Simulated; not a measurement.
# K2H2, a composed functional: a self-consistent calculation at fixed positions

Program: an electronic-structure code (development build), plane waves with its own PAW datasets. The cell is strained, with displaced atoms. It was generated, and needn't be a real material.

## Input

Lengths are in Å, energies in eV and positions fractional. Keys for the starting density, mixing and convergence are left out.

```yaml
crystal:
  lattice:
    - [-2.628801, 5.5946, 2.699738]
    - [2.839164, 0.072632, 2.764837]
    - [2.93551, 2.962511, -0.023714]
  atoms:
    - { symbol: K, position: [0.991218, 0.059816, 0.92908] }
    - { symbol: K, position: [0.450005, 0.543012, 0.035381] }
    - { symbol: H, position: [0.243058, 0.760788, 0.49015] }
    - { symbol: H, position: [0.754123, 0.31218, 0.439598] }
kpoints:
  mp_grid: { grid: [3, 5, 5], shift: [0.5, 0.5, 0.5] }
magnetization:
  spin_polarized: false
scf:
  occupations: { method: fermi_dirac }
  lower_state_search: "off"
hamiltonian:
  pseudopotentials: { kind: paw }
  xc: { exchange: { pbe: 0.57, b88: 0.43 }, correlation: vwn5 }
basis:
  ecutwfc: 420
```

## Result

- Free energy: -3154.9415 eV per cell, -788.7354 eV per atom (its zero depends on the PAW datasets)
- Energy extrapolated to zero smearing: -3154.9415 eV per cell
- Valence electrons: 20
- k-points at the start of the run: 38
- Spin: not polarised

Electrons near each atom are the smooth valence density's integral over a sphere (radii in Å: K 1.40, H 0.66). The spheres may overlap, only waves up to 11 Å⁻¹ are summed, and the values aren't ionic charges.

| Atom | Electrons |
|---|---|
| K 1 | 7.85 |
| K 2 | 7.84 |
| H 3 | 0.66 |
| H 4 | 0.63 |

Long-wave Fourier components of the smooth valence density, as its integral over the cell times exp(-iG·r), in electrons:

| h k l | d, Å | Re | Im |
|---|---|---|---|
| 1 0 0 | 6.305 | 0.44 | -1.89 |
| 1 0 1 | 3.518 | -0.43 | 2.30 |
| 0 1 1 | 3.472 | 0.66 | 3.07 |
| 0 1 0 | 3.347 | -0.48 | -0.47 |
| 0 0 1 | 3.346 | 8.53 | 0.76 |
| 1 1 1 | 3.309 | 8.95 | -0.28 |
| 1 -1 0 | 3.202 | 7.55 | 4.76 |
| 2 0 0 | 3.152 | 7.72 | 3.65 |
| 2 0 1 | 2.856 | 10.3 | 4.89 |
| 1 -1 -1 | 2.829 | 9.85 | 3.44 |
| 1 1 0 | 2.760 | 10.7 | -1.62 |
| 1 0 -1 | 2.598 | 0.02 | -3.84 |
| 2 1 1 | 2.582 | -0.13 | 0.20 |
| 2 -1 0 | 2.531 | 1.24 | -1.30 |

This state isn't known to be the ground state.
